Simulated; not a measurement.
# N8Nb2Ga2, r2SCAN with spin-orbit coupling: a self-consistent calculation at fixed positions

Program: an electronic-structure code (development build), plane waves with its own PAW datasets. The cell is a known structure type with other elements put in, at an estimated volume. It was generated, and needn't be a real material.

## Input

Lengths are in Å, energies in eV and positions fractional. Keys for the starting density, mixing and convergence are left out.

```yaml
crystal:
  lattice:
    - [0.0, 3.793178, 0.0]
    - [6.3318, -1.896589, 0.0]
    - [2.033648, 0.0, -6.296299]
  atoms:
    - { symbol: "N", position: [0.11344, 0.27468, 0.4853] }
    - { symbol: "N", position: [0.83876, 0.72532, 0.5147] }
    - { symbol: "N", position: [0.25313, 0.51886, 0.8539] }
    - { symbol: "N", position: [0.73427, 0.48114, 0.1461] }
    - { symbol: Nb, position: [0.10317, 0.20634, 0.76946] }
    - { symbol: Nb, position: [0.89683, 0.79366, 0.23054] }
    - { symbol: "N", position: [0.37116, 0.72492, 0.201] }
    - { symbol: "N", position: [0.64624, 0.27508, 0.799] }
    - { symbol: "N", position: [0.08013, 0.10966, 0.1391] }
    - { symbol: "N", position: [0.97047, 0.89034, 0.8609] }
    - { symbol: Ga, position: [0.20479, 0.39422, 0.18645] }
    - { symbol: Ga, position: [0.81057, 0.60578, 0.81355] }
kpoints:
  mp_grid: { grid: [5, 3, 3], shift: [0.0, 0.0, 0.0] }
magnetization:
  noncollinear: true
  spin_orbit: true
scf:
  occupations: { method: cold, width: 0.1564 }
hamiltonian:
  pseudopotentials: { kind: paw_fr }
  xc: r2scan
basis:
  ecutwfc: 500
```

## Result

- Free energy: -19761.2577 eV per cell, -1646.7715 eV per atom (its zero depends on the PAW datasets)
- Energy extrapolated to zero smearing: -19761.2551 eV per cell
- Valence electrons: 92
- k-points at the start of the run: 23
- Spin: spinor wavefunctions, with every site's spin moment under 0.01 μB

Electrons near each atom are the smooth valence density's integral over a sphere (radii in Å: N 1.02, Nb 1.40, Ga 1.40). The spheres may overlap, only waves up to 11 Å⁻¹ are summed, and the values aren't ionic charges.

| Atom | Electrons |
|---|---|
| N 1 | 4.88 |
| N 2 | 4.88 |
| N 3 | 4.81 |
| N 4 | 4.81 |
| Nb 5 | 12.49 |
| Nb 6 | 12.49 |
| N 7 | 4.87 |
| N 8 | 4.87 |
| N 9 | 4.83 |
| N 10 | 4.83 |
| Ga 11 | 13.19 |
| Ga 12 | 13.19 |

Long-wave Fourier components of the smooth valence density, as its integral over the cell times exp(-iG·r), in electrons:

| h k l | d, Å | Re | Im |
|---|---|---|---|
| 0 0 1 | 6.296 | 16.7 | 0.00 |
| 0 1 0 | 6.025 | -17.2 | 0.00 |
| 0 1 1 | 5.229 | 2.72 | 0.00 |
| 0 1 -1 | 3.808 | -12.2 | 0.00 |
| 1 0 0 | 3.618 | 25.8 | -0.44 |
| 1 -1 0 | 3.618 | 25.8 | -0.44 |
| 1 0 1 | 3.270 | -7.60 | 0.09 |
| 1 -1 -1 | 3.270 | -7.60 | 0.09 |
| 0 1 2 | 3.227 | 2.25 | 0.00 |
| 0 0 2 | 3.148 | -28.4 | 0.00 |
| 0 2 1 | 3.116 | 27.7 | 0.00 |
| 1 0 -1 | 3.019 | 11.0 | -2.84 |
| 1 -1 1 | 3.019 | 11.0 | -2.84 |
| 0 2 0 | 3.013 | -12.2 | 0.00 |

A later search on this cell and these settings reached a lower state, so the state above isn't the ground state.
